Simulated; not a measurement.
# Sb2Os, PBE with spin-orbit coupling: a self-consistent calculation at fixed positions

Program: an electronic-structure code (development build), plane waves with its own PAW datasets. The cell is a known structure type with other elements put in, at an estimated volume. It was generated, and needn't be a real material.

## Input

Lengths are in Å, energies in eV and positions fractional. Keys for the starting density, mixing and convergence are left out.

```yaml
crystal:
  lattice:
    - [0.0, 3.58107404, 0.0]
    - [3.56285018, 0.0, 0.0]
    - [1.78142509, 1.79053752, -4.37212309]
  atoms:
    - { symbol: Sb, position: [0.339, 0.339, 0.322] }
    - { symbol: Sb, position: [0.661, 0.661, 0.678] }
    - { symbol: Os, position: [0.0, 0.0, 0.0], spin: 2, spin_axis: [0.35281, 0.35461, -0.86589] }
kpoints:
  mp_grid: { grid: [5, 6, 4], shift: [0.5, 0.5, 0.5] }
magnetization:
  noncollinear: true
  spin_orbit: true
scf:
  occupations: { method: fermi_dirac }
hamiltonian:
  pseudopotentials: { kind: paw_fr }
  xc: pbe
basis:
  ecutwfc: 420
```

## Result

- Free energy: -24384.6155 eV per cell, -8128.2052 eV per atom (its zero depends on the PAW datasets)
- Energy extrapolated to zero smearing: -24384.5799 eV per cell
- Valence electrons: 46
- k-points at the start of the run: 60
- Spin: spinor wavefunctions, with every site's spin moment under 0.01 μB

Electrons near each atom are the smooth valence density's integral over a sphere (radii in Å: Sb 1.40, Os 1.40). The spheres may overlap, only waves up to 11 Å⁻¹ are summed, and the values aren't ionic charges.

| Atom | Electrons |
|---|---|
| Sb 1 | 13.33 |
| Sb 2 | 13.33 |
| Os 3 | 14.80 |

Long-wave Fourier components of the smooth valence density, as its integral over the cell times exp(-iG·r), in electrons:

| h k l | d, Å | Re | Im |
|---|---|---|---|
| 0 0 1 | 4.372 | 2.26 | 0.00 |
| 1 0 1 | 3.314 | -0.12 | 0.00 |
| 1 0 0 | 3.314 | -0.12 | 0.00 |
| 0 1 0 | 3.300 | -0.12 | 0.00 |
| 0 1 1 | 3.300 | -0.13 | 0.00 |
| 1 1 1 | 2.526 | 22.6 | 0.00 |
| 1 -1 0 | 2.526 | 22.6 | 0.00 |
| 1 0 2 | 2.261 | 19.7 | 0.00 |
| 1 0 -1 | 2.261 | 19.7 | 0.00 |
| 0 1 -1 | 2.256 | 19.7 | 0.00 |
| 0 1 2 | 2.256 | 19.7 | 0.00 |
| 1 1 2 | 2.187 | 0.21 | 0.00 |
| 1 -1 1 | 2.187 | 0.20 | 0.00 |
| 1 1 0 | 2.187 | 0.20 | 0.00 |

This state isn't known to be the ground state.
